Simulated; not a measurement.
# BeO, r2SCAN: a self-consistent calculation at fixed positions

Program: an electronic-structure code (development build), plane waves with its own PAW datasets. The cell matches entry 1011325 of the Crystallography Open Database, at 0.961 times its volume per atom.

## Input

Lengths are in Å, energies in eV and positions fractional. Keys for the starting density, mixing and convergence are left out.

```yaml
crystal:
  lattice:
    - [0.0, 1.87307563, 1.87307563]
    - [1.87307563, 0.0, 1.87307563]
    - [1.87307563, 1.87307563, 0.0]
  atoms:
    - { symbol: Be, position: [0.0, 0.0, 0.0] }
    - { symbol: O, position: [0.5, 0.5, 0.5] }
kpoints:
  mp_grid: { grid: [8, 8, 8], shift: [0.0, 0.0, 0.0] }
magnetization:
  spin_polarized: false
scf:
  occupations: { method: fermi_dirac }
  lower_state_search: "off"
hamiltonian:
  pseudopotentials: { kind: paw }
  xc: r2scan
basis:
  ecutwfc: 500
```

## Result

- Free energy: -664.1707 eV per cell, -332.0854 eV per atom (its zero depends on the PAW datasets)
- Energy extrapolated to zero smearing: -664.1707 eV per cell
- Valence electrons: 8
- k-points at the start of the run: 29
- Spin: not polarised

Electrons near each atom are the smooth valence density's integral over a sphere (radii in Å: Be 1.31, O 0.95). The spheres may overlap, only waves up to 11 Å⁻¹ are summed, and the values aren't ionic charges.

| Atom | Electrons |
|---|---|
| Be 1 | 2.95 |
| O 2 | 5.88 |

Long-wave Fourier components of the smooth valence density, as the integral over the cell of the density times exp(-iG·r), in electrons:

| h k l | d, Å | Re | Im |
|---|---|---|---|
| 0 1 0 | 2.163 | -3.31 | 0.00 |
| 1 0 0 | 2.163 | -3.31 | 0.00 |
| 1 1 1 | 2.163 | -3.31 | 0.00 |
| 0 0 1 | 2.163 | -3.31 | 0.00 |
| 0 1 1 | 1.873 | 2.79 | 0.00 |
| 1 0 1 | 1.873 | 2.79 | 0.00 |
| 1 1 0 | 1.873 | 2.79 | 0.00 |
| 1 1 2 | 1.325 | 1.24 | 0.00 |
| 1 2 1 | 1.325 | 1.24 | 0.00 |
| 1 -1 0 | 1.325 | 1.24 | 0.00 |
| 2 1 1 | 1.325 | 1.24 | 0.00 |
| 0 1 -1 | 1.325 | 1.24 | 0.00 |
| 1 0 -1 | 1.325 | 1.24 | 0.00 |
| 0 1 2 | 1.129 | -0.81 | 0.00 |

This state isn't known to be the ground state.
